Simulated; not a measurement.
# Mn2S4Rb4, PBE +U: a self-consistent calculation at fixed positions

Program: an electronic-structure code (development build), plane waves with its own PAW datasets. The cell is a known structure type with other elements put in, at an estimated volume. It was generated, and needn't be a real material.

## Input

Lengths are in Å, energies in eV and positions fractional. Keys for the starting density, mixing and convergence are left out.

```yaml
crystal:
  lattice:
    - [0.0, 0.0, 6.37821776]
    - [7.54666336, 0.0, 0.0]
    - [3.77333168, 6.85206011, -3.18910888]
  atoms:
    - { symbol: Mn, position: [0.25, 0.0, 0.0] }
    - { symbol: Mn, position: [0.75, 0.0, 0.0] }
    - { symbol: S, position: [0.9047, 0.2732, 0.8094] }
    - { symbol: S, position: [0.0953, 0.7268, 0.1906] }
    - { symbol: S, position: [0.5953, 0.0826, 0.1906] }
    - { symbol: S, position: [0.4047, 0.9174, 0.8094] }
    - { symbol: Rb, position: [0.1504, 0.1924, 0.3008] }
    - { symbol: Rb, position: [0.8496, 0.8076, 0.6992] }
    - { symbol: Rb, position: [0.3496, 0.4932, 0.6992] }
    - { symbol: Rb, position: [0.6504, 0.5068, 0.3008] }
kpoints:
  mp_grid: { grid: [3, 3, 3], shift: [0.0, 0.0, 0.0] }
magnetization:
  spin_polarized: false
scf:
  occupations: { method: fermi_dirac }
hamiltonian:
  pseudopotentials: { kind: paw }
  xc: pbe
  hubbard:
    projectors: all-electron-ortho-atomic
    sites: [{ species: Mn, l: d, u: 6.71, j: 0.72 }]
basis:
  ecutwfc: 420
```

## Result

- Free energy: -24472.7837 eV per cell, -2447.2784 eV per atom (its zero depends on the PAW datasets)
- Energy extrapolated to zero smearing: -24472.7577 eV per cell
- Valence electrons: 90
- k-points at the start of the run: 14 (the crystal's symmetry wasn't imposed)
- Spin: not polarised

Electrons near each atom are the smooth valence density's integral over a sphere (radii in Å: Mn 1.40, S 1.32, Rb 1.40). The spheres may overlap, only waves up to 11 Å⁻¹ are summed, and the values aren't ionic charges.

| Atom | Electrons |
|---|---|
| Mn 1 | 14.19 |
| Mn 2 | 14.19 |
| S 3 | 5.28 |
| S 4 | 5.28 |
| S 5 | 5.29 |
| S 6 | 5.29 |
| Rb 7 | 7.45 |
| Rb 8 | 7.45 |
| Rb 9 | 7.45 |
| Rb 10 | 7.45 |

Eigenvalues of the Hubbard occupation matrices (for one spin):

- Mn 1 3d: 0.08 0.09 0.69 0.98 0.99
- Mn 2 3d: 0.08 0.09 0.69 0.98 0.99

Long-wave Fourier components of the smooth valence density, as its integral over the cell times exp(-iG·r), in electrons:

| h k l | d, Å | Re | Im |
|---|---|---|---|
| 0 0 1 | 6.852 | 26.1 | 0.00 |
| 0 1 0 | 6.611 | 25.6 | 0.00 |
| 0 1 1 | 6.611 | 25.5 | 0.00 |
| 1 0 0 | 5.783 | -0.06 | 0.00 |
| 1 0 -1 | 5.783 | -0.04 | 0.00 |
| 1 -1 -1 | 4.871 | -0.05 | 0.00 |
| 1 1 1 | 3.970 | -4.41 | 0.00 |
| 1 1 -1 | 3.970 | 4.50 | 0.00 |
| 1 -1 0 | 3.970 | 4.20 | 0.00 |
| 1 -1 -2 | 3.970 | -4.41 | 0.00 |
| 0 1 2 | 3.908 | 33.3 | 0.00 |
| 0 1 -1 | 3.908 | 33.3 | 0.00 |
| 0 2 1 | 3.773 | 5.59 | 0.00 |
| 1 0 1 | 3.714 | -0.07 | 0.00 |

This state isn't known to be the ground state.
